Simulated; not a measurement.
# F3SnCa, PBE: a self-consistent calculation at fixed positions

Program: an electronic-structure code (development build), plane waves with its own PAW datasets. The cell is a known structure type with other elements put in, at an estimated volume. It was generated, and needn't be a real material.

## Input

Lengths are in Å, energies in eV and positions fractional. Keys for the starting density, mixing and convergence are left out.

```yaml
crystal:
  lattice:
    - [4.128012, 0.0, 0.0]
    - [0.0, 4.128012, 0.0]
    - [0.0, 0.0, 4.128012]
  atoms:
    - { symbol: F, position: [0.0, 0.5, 0.5] }
    - { symbol: F, position: [0.5, 0.0, 0.5] }
    - { symbol: F, position: [0.5, 0.5, 0.0] }
    - { symbol: Sn, position: [0.0, 0.0, 0.0] }
    - { symbol: Ca, position: [0.5, 0.5, 0.5] }
kpoints:
  mp_grid: { grid: [4, 4, 4], shift: [0.0, 0.0, 0.0] }
magnetization:
  spin_polarized: false
scf:
  occupations: { method: fermi_dirac, width: 0.0109 }
  lower_state_search: "off"
hamiltonian:
  pseudopotentials: { kind: paw }
  xc: pbe
basis:
  ecutwfc: 420
```

## Result

- Free energy: -10269.5557 eV per cell, -2053.9111 eV per atom (its zero depends on the PAW datasets)
- Energy extrapolated to zero smearing: -10269.5543 eV per cell
- Valence electrons: 45
- k-points at the start of the run: 10
- Spin: not polarised

Electrons near each atom are the smooth valence density's integral over a sphere (radii in Å: F 0.96, Sn 1.40, Ca 1.40). The spheres may overlap, only waves up to 11 Å⁻¹ are summed, and the values aren't ionic charges.

| Atom | Electrons |
|---|---|
| F 1 | 6.75 |
| F 2 | 6.75 |
| F 3 | 6.75 |
| Sn 4 | 11.93 |
| Ca 5 | 9.34 |

Long-wave Fourier components of the smooth valence density, as its integral over the cell times exp(-iG·r), in electrons:

| h k l | d, Å | Re | Im |
|---|---|---|---|
| 0 0 1 | 4.128 | -3.26 | 0.00 |
| 0 1 0 | 4.128 | -3.26 | 0.00 |
| 1 0 0 | 4.128 | -3.26 | 0.00 |
| 0 1 1 | 2.919 | 8.07 | 0.00 |
| 0 1 -1 | 2.919 | 8.07 | 0.00 |
| 1 0 1 | 2.919 | 8.07 | 0.00 |
| 1 0 -1 | 2.919 | 8.07 | 0.00 |
| 1 1 0 | 2.919 | 8.07 | 0.00 |
| 1 -1 0 | 2.919 | 8.07 | 0.00 |
| 1 1 1 | 2.383 | 16.1 | 0.00 |
| 1 1 -1 | 2.383 | 16.1 | 0.00 |
| 1 -1 1 | 2.383 | 16.1 | 0.00 |
| 1 -1 -1 | 2.383 | 16.1 | 0.00 |
| 0 0 2 | 2.064 | 21.8 | 0.00 |

This state isn't known to be the ground state.
